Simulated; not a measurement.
# MoHgBr3, PBEsol: a self-consistent calculation at fixed positions

Program: an electronic-structure code (development build), plane waves with its own PAW datasets. The cell is a known structure type with other elements put in, at an estimated volume. It was generated, and needn't be a real material.

## Input

Lengths are in Å, energies in eV and positions fractional. Keys for the starting density, mixing and convergence are left out.

```yaml
crystal:
  lattice:
    - [5.31132604, 0.0, 0.0]
    - [0.0, 5.31132604, 0.0]
    - [0.0, 0.0, 5.31132604]
  atoms:
    - { symbol: Mo, position: [0.0, 0.0, 0.0] }
    - { symbol: Hg, position: [0.5, 0.5, 0.5] }
    - { symbol: Br, position: [0.0, 0.5, 0.5] }
    - { symbol: Br, position: [0.5, 0.0, 0.5] }
    - { symbol: Br, position: [0.5, 0.5, 0.0] }
kpoints:
  mp_grid: { grid: [4, 4, 4], shift: [0.0, 0.0, 0.0] }
magnetization:
  spin_polarized: false
scf:
  occupations: { method: fermi_dirac }
  lower_state_search: "off"
hamiltonian:
  pseudopotentials: { kind: paw }
  xc: pbesol
basis:
  ecutwfc: 420
```

## Result

- Free energy: -26768.4968 eV per cell, -5353.6994 eV per atom (its zero depends on the PAW datasets)
- Energy extrapolated to zero smearing: -26768.2195 eV per cell
- Valence electrons: 55
- k-points at the start of the run: 10
- Spin: not polarised

Electrons near each atom are the smooth valence density's integral over a sphere (radii in Å: Mo 1.40, Hg 1.40, Br 1.40). The spheres may overlap, only waves up to 11 Å⁻¹ are summed, and the values aren't ionic charges.

| Atom | Electrons |
|---|---|
| Mo 1 | 11.98 |
| Hg 2 | 18.67 |
| Br 3 | 6.06 |
| Br 4 | 6.06 |
| Br 5 | 6.06 |

Long-wave Fourier components of the smooth valence density, as its integral over the cell times exp(-iG·r), in electrons:

| h k l | d, Å | Re | Im |
|---|---|---|---|
| 0 0 1 | 5.311 | -11.0 | 0.00 |
| 0 1 0 | 5.311 | -11.0 | 0.00 |
| 1 0 0 | 5.311 | -11.0 | 0.00 |
| 0 1 1 | 3.756 | 19.8 | 0.00 |
| 0 1 -1 | 3.756 | 19.8 | 0.00 |
| 1 0 1 | 3.756 | 19.8 | 0.00 |
| 1 0 -1 | 3.756 | 19.8 | 0.00 |
| 1 1 0 | 3.756 | 19.8 | 0.00 |
| 1 -1 0 | 3.756 | 19.8 | 0.00 |
| 1 1 1 | 3.067 | 3.99 | 0.00 |
| 1 1 -1 | 3.067 | 3.99 | 0.00 |
| 1 -1 1 | 3.067 | 3.99 | 0.00 |
| 1 -1 -1 | 3.067 | 3.99 | 0.00 |
| 0 0 2 | 2.656 | 24.5 | 0.00 |

This state isn't known to be the ground state.
